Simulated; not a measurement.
# ZnNiCu2, revPBE: a self-consistent calculation at fixed positions

Program: an electronic-structure code (development build), plane waves with its own PAW datasets. The cell is strained, with displaced atoms. It was generated, and needn't be a real material.

## Input

Lengths are in Å, energies in eV and positions fractional. Keys for the starting density, mixing and convergence are left out.

```yaml
crystal:
  lattice:
    - [3.652249, -0.005156, -0.006919]
    - [-0.005156, 3.666867, 0.003721]
    - [-0.006919, 0.003721, 3.651026]
  atoms:
    - { symbol: Zn, position: [0.514232, 0.438304, 0.024705] }
    - { symbol: Ni, position: [0.011891, 0.993085, 0.036324] }
    - { symbol: Cu, position: [0.000833, 0.512235, 0.50295] }
    - { symbol: Cu, position: [0.459185, 0.972763, 0.52464] }
kpoints:
  mp_grid: { grid: [5, 5, 5], shift: [0.0, 0.5, 0.0] }
magnetization:
  spin_polarized: false
scf:
  occupations: { method: fermi_dirac, width: 0.0139 }
  lower_state_search: "off"
hamiltonian:
  pseudopotentials: { kind: paw }
  xc: revpbe
basis:
  ecutwfc: 420
```

## Result

- Free energy: -22424.1277 eV per cell, -5606.0319 eV per atom (its zero depends on the PAW datasets)
- Energy extrapolated to zero smearing: -22424.1272 eV per cell
- Valence electrons: 68
- k-points at the start of the run: 63
- Spin: not polarised

Electrons near each atom are the smooth valence density's integral over a sphere (radii in Å: Zn 1.40, Ni 1.38, Cu 1.40). The spheres may overlap, only waves up to 11 Å⁻¹ are summed, and the values aren't ionic charges.

| Atom | Electrons |
|---|---|
| Zn 1 | 11.62 |
| Ni 2 | 17.74 |
| Cu 3 | 18.79 |
| Cu 4 | 18.78 |

Long-wave Fourier components of the smooth valence density, as the integral over the cell of the density times exp(-iG·r), in electrons:

| h k l | d, Å | Re | Im |
|---|---|---|---|
| 0 1 0 | 3.667 | 6.03 | 1.01 |
| 1 0 0 | 3.652 | 6.04 | -4.36 |
| 0 0 1 | 3.651 | -7.69 | -2.08 |
| 1 -1 0 | 2.591 | -7.61 | -7.16 |
| 0 1 1 | 2.590 | 4.79 | -5.61 |
| 1 0 -1 | 2.587 | 3.59 | 6.64 |
| 0 1 -1 | 2.585 | 6.19 | -5.74 |
| 1 1 0 | 2.584 | -5.81 | -2.63 |
| 1 0 1 | 2.577 | 4.43 | -0.20 |
| 1 -1 -1 | 2.117 | 40.5 | 2.98 |
| 1 1 -1 | 2.111 | 38.3 | 10.8 |
| 1 -1 1 | 2.109 | 39.2 | -7.81 |
| 1 1 1 | 2.108 | 40.2 | 0.14 |
| 0 2 0 | 1.833 | 34.3 | 6.89 |

This state isn't known to be the ground state. Spin polarisation was switched off, and a magnetic state may lie much lower.
